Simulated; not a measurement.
# Ge2Zn2Na4Cl3PbCs, r2SCAN: a self-consistent calculation at fixed positions

Program: an electronic-structure code (development build), plane waves with its own PAW datasets. The cell is a stack of two films. It was generated, and needn't be a real material.

## Input

Lengths are in Å, energies in eV and positions fractional. Keys for the starting density, mixing and convergence are left out.

```yaml
crystal:
  lattice:
    - [5.821683, -0.031344, -0.009132]
    - [0.030245, -5.739752, -0.071948]
    - [-0.019482, 0.159065, 12.17848]
  atoms:
    - { symbol: Ge, position: [0.624493, 0.32072, 0.177805] }
    - { symbol: Ge, position: [0.199145, 0.839183, 0.412511] }
    - { symbol: Zn, position: [0.425987, 0.563106, 0.31178] }
    - { symbol: Zn, position: [0.412435, 0.0826, 0.292051] }
    - { symbol: Na, position: [0.142948, 0.312156, 0.084096] }
    - { symbol: Na, position: [0.488967, 0.824143, 0.041077] }
    - { symbol: Na, position: [0.869491, 0.783093, 0.196656] }
    - { symbol: Na, position: [0.920682, 0.309397, 0.381434] }
    - { symbol: Cl, position: [0.239859, 0.04302, 0.85952] }
    - { symbol: Cl, position: [0.78314, 0.50997, 0.859563] }
    - { symbol: Cl, position: [0.203135, 0.522752, 0.620389] }
    - { symbol: Pb, position: [0.270076, 0.514618, 0.851004] }
    - { symbol: Cs, position: [0.753324, 0.040557, 0.629143] }
kpoints:
  mp_grid: { grid: [3, 3, 2], shift: [0.5, 0.0, 0.5] }
magnetization:
  spin_polarized: false
scf:
  occupations: { method: fermi_dirac }
  lower_state_search: "off"
hamiltonian:
  pseudopotentials: { kind: paw }
  xc: r2scan
basis:
  ecutwfc: 500
```

## Result

- Free energy: -42076.6190 eV per cell, -3236.6630 eV per atom (its zero depends on the PAW datasets)
- Energy extrapolated to zero smearing: -42076.5711 eV per cell
- Valence electrons: 132
- k-points at the start of the run: 9
- Spin: not polarised

Electrons near each atom are the smooth valence density's integral over a sphere (radii in Å: Ge 1.40, Zn 1.40, Na 1.40, Cl 1.28, Pb 1.40, Cs 1.40). The spheres may overlap, only waves up to 11 Å⁻¹ are summed, and the values aren't ionic charges.

| Atom | Electrons |
|---|---|
| Ge 1 | 12.97 |
| Ge 2 | 12.85 |
| Zn 3 | 11.26 |
| Zn 4 | 11.29 |
| Na 5 | 8.24 |
| Na 6 | 8.19 |
| Na 7 | 8.24 |
| Na 8 | 8.19 |
| Cl 9 | 6.21 |
| Cl 10 | 6.20 |
| Cl 11 | 6.15 |
| Pb 12 | 11.84 |
| Cs 13 | 6.67 |

Long-wave Fourier components of the smooth valence density, as its integral over the cell times exp(-iG·r), in electrons:

| h k l | d, Å | Re | Im |
|---|---|---|---|
| 0 0 1 | 12.175 | 5.08 | -30.6 |
| 0 0 2 | 6.088 | -19.7 | 16.6 |
| 1 0 0 | 5.821 | -12.2 | -21.4 |
| 0 1 0 | 5.738 | -11.3 | -2.72 |
| 1 0 -1 | 5.258 | -14.1 | -10.5 |
| 1 0 1 | 5.246 | -4.08 | 18.0 |
| 0 1 -1 | 5.242 | -4.97 | 0.76 |
| 0 1 1 | 5.140 | -14.4 | -11.4 |
| 0 1 -2 | 4.230 | 16.1 | 13.1 |
| 1 0 -2 | 4.214 | -13.0 | -8.30 |
| 1 0 2 | 4.201 | 38.0 | -6.41 |
| 0 1 2 | 4.123 | -1.45 | 3.76 |
| 1 1 0 | 4.108 | 8.76 | 0.65 |
| 1 -1 0 | 4.065 | -10.7 | 2.23 |

This state isn't known to be the ground state.
